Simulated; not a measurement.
# F12V2Hf2, PBE +U: a self-consistent calculation at fixed positions

Program: an electronic-structure code (development build), plane waves with its own PAW datasets. The cell matches entry 1532184 of the Crystallography Open Database, at 1.008 times its volume per atom.

## Input

Lengths are in Å, energies in eV and positions fractional. Keys for the starting density, mixing and convergence are left out.

```yaml
crystal:
  lattice:
    - [4.03171622, 8.06343244, 4.03171622]
    - [4.03171622, 0.0, 4.03171622]
    - [-4.03171622, 0.0, 4.03171622]
  atoms:
    - { symbol: F, position: [0.0, 0.24491, 0.24491], spin: 0.0 }
    - { symbol: F, position: [0.5, 0.24491, 0.74491], spin: 0.0 }
    - { symbol: F, position: [0.0, 0.75509, 0.75509], spin: 0.0 }
    - { symbol: F, position: [0.5, 0.75509, 0.25509], spin: 0.0 }
    - { symbol: F, position: [0.0, 0.24491, 0.75509], spin: 0.0 }
    - { symbol: F, position: [0.5, 0.24491, 0.25509], spin: 0.0 }
    - { symbol: F, position: [0.0, 0.75509, 0.24491], spin: 0.0 }
    - { symbol: F, position: [0.5, 0.75509, 0.74491], spin: 0.0 }
    - { symbol: F, position: [0.24491, 0.75509, 0.0], spin: 0.0 }
    - { symbol: F, position: [0.74491, 0.75509, 0.5], spin: 0.0 }
    - { symbol: F, position: [0.25509, 0.24491, 0.5], spin: 0.0 }
    - { symbol: F, position: [0.75509, 0.24491, 0.0], spin: 0.0 }
    - { symbol: V, position: [0.0, 0.5, 0.5], spin: 2.0 }
    - { symbol: V, position: [0.5, 0.5, 0.0], spin: -2.0 }
    - { symbol: Hf, position: [0.0, 0.0, 0.0], spin: 0.0 }
    - { symbol: Hf, position: [0.5, 0.0, 0.5], spin: 0.0 }
kpoints:
  mp_grid: { grid: [3, 4, 3], shift: [0.0, 0.0, 0.5] }
magnetization:
  spin_polarized: true
scf:
  occupations: { method: gaussian, width: 0.2974 }
  lower_state_search: "off"
hamiltonian:
  pseudopotentials: { kind: paw }
  xc: pbe
  hubbard:
    projectors: all-electron-ortho-atomic
    sites: [{ species: V, l: d, u_eff: 5.73 }]
basis:
  ecutwfc: 420
```

## Result

- Free energy: -46984.4956 eV per cell, -2936.5310 eV per atom (its zero depends on the PAW datasets)
- Energy extrapolated to zero smearing: -46984.4956 eV per cell
- Valence electrons: 162
- k-points at the start of the run: 14
- Spin: collinear
- Total spin moment of the cell: about 0.0 μB

Electrons near each atom are the smooth valence density's integral over a sphere (radii in Å: F 0.96, V 1.40, Hf 1.40). The spheres may overlap, only waves up to 11 Å⁻¹ are summed, and the values aren't ionic charges. The spin moments are the program's own, from other spheres that don't overlap.

| Atom | Electrons | Spin moment, μB |
|---|---|---|
| F 1 | 6.79 | 0.00 |
| F 2 | 6.79 | 0.00 |
| F 3 | 6.79 | 0.00 |
| F 4 | 6.79 | 0.00 |
| F 5 | 6.79 | 0.00 |
| F 6 | 6.79 | 0.00 |
| F 7 | 6.79 | 0.00 |
| F 8 | 6.79 | 0.00 |
| F 9 | 6.79 | 0.00 |
| F 10 | 6.79 | 0.00 |
| F 11 | 6.79 | 0.00 |
| F 12 | 6.79 | 0.00 |
| V 13 | 12.25 | 2.25 |
| V 14 | 12.25 | -2.25 |
| Hf 15 | 24.70 | 0.00 |
| Hf 16 | 24.70 | 0.00 |

Long-wave Fourier components of the smooth valence density, as its integral over the cell times exp(-iG·r), in electrons:

| h k l | d, Å | Re | Im |
|---|---|---|---|
| 0 1 0 | 4.655 | 24.1 | 0.00 |
| 1 0 1 | 4.655 | 24.1 | 0.00 |
| 1 0 -1 | 4.655 | 24.1 | 0.00 |
| 2 1 0 | 4.655 | 24.1 | 0.00 |
| 1 1 1 | 4.032 | 84.4 | 0.00 |
| 1 1 -1 | 4.032 | 84.4 | 0.00 |
| 2 0 0 | 4.032 | 84.4 | 0.00 |
| 0 0 2 | 2.851 | 28.3 | 0.00 |
| 1 -1 1 | 2.851 | 28.3 | 0.00 |
| 1 -1 -1 | 2.851 | 28.3 | 0.00 |
| 2 2 0 | 2.851 | 28.3 | 0.00 |
| 3 1 1 | 2.851 | 28.3 | 0.00 |
| 3 1 -1 | 2.851 | 28.3 | 0.00 |
| 0 1 2 | 2.431 | 14.9 | 0.00 |

This state isn't known to be the ground state.
